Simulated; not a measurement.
# Co2N4, HSE06: a self-consistent calculation at fixed positions

Program: an electronic-structure code (development build), plane waves with its own PAW datasets. The cell is a known structure type with other elements put in, at an estimated volume. It was generated, and needn't be a real material.

## Input

Lengths are in Å, energies in eV and positions fractional. Keys for the starting density, mixing and convergence are left out.

```yaml
crystal:
  lattice:
    - [-2.077148, 2.077148, 2.406092]
    - [2.077148, -2.077148, 2.406092]
    - [2.077148, 2.077148, -2.406092]
  atoms:
    - { symbol: Co, position: [0.25, 0.25, 0.0], spin: -3.0 }
    - { symbol: Co, position: [0.75, 0.75, 0.0], spin: 3.0 }
    - { symbol: "N", position: [0.1151, 0.6151, 0.7302] }
    - { symbol: "N", position: [0.6151, 0.8849, 0.5] }
    - { symbol: "N", position: [0.8849, 0.3849, 0.2698] }
    - { symbol: "N", position: [0.3849, 0.1151, 0.5] }
kpoints:
  mp_grid: { grid: [6, 6, 6], shift: [0, 0, 0] }
magnetization:
  spin_polarized: true
scf:
  occupations: { method: fermi_dirac }
hamiltonian:
  pseudopotentials: { kind: paw }
  xc: hse06
basis:
  ecutwfc: 420
```

## Result

- Free energy: -11777.2694 eV per cell, -1962.8782 eV per atom (its zero depends on the PAW datasets)
- Energy extrapolated to zero smearing: -11777.2567 eV per cell
- Valence electrons: 54
- k-points at the start of the run: 30
- Spin: collinear
- Total spin moment of the cell: about 3.9 μB

Electrons near each atom are the smooth valence density's integral over a sphere (radii in Å: Co 1.39, N 1.02). The spheres may overlap, only waves up to 11 Å⁻¹ are summed, and the values aren't ionic charges. The spin moments are the program's own, from other spheres that don't overlap.

| Atom | Electrons | Spin moment, μB |
|---|---|---|
| Co 1 | 17.65 | 2.01 |
| Co 2 | 17.59 | 2.40 |
| N 3 | 5.34 | -0.06 |
| N 4 | 5.34 | -0.06 |
| N 5 | 5.34 | -0.06 |
| N 6 | 5.34 | -0.06 |

Long-wave Fourier components of the smooth valence density, as its integral over the cell times exp(-iG·r), in electrons:

| h k l | d, Å | Re | Im |
|---|---|---|---|
| 0 1 0 | 3.145 | 0.00 | -0.06 |
| 0 1 -1 | 3.145 | 0.00 | -0.06 |
| 1 0 0 | 3.145 | 0.00 | -0.06 |
| 1 0 -1 | 3.145 | 0.00 | -0.06 |
| 0 0 1 | 2.938 | 17.6 | 0.00 |
| 1 -1 0 | 2.938 | 17.6 | 0.00 |
| 1 1 -1 | 2.406 | -11.3 | 0.00 |
| 1 -1 1 | 2.077 | 20.6 | 0.00 |
| 1 -1 -1 | 2.077 | 20.6 | 0.00 |
| 0 2 -1 | 1.861 | -21.8 | 0.00 |
| 1 1 0 | 1.861 | -21.8 | 0.00 |
| 1 1 -2 | 1.861 | -21.8 | 0.00 |
| 2 0 -1 | 1.861 | -21.8 | 0.00 |
| 0 1 1 | 1.733 | -4.23 | -0.01 |

This state isn't known to be the ground state. A hybrid can settle in a wrong state on a partly filled d or f shell, so these values are doubtful.
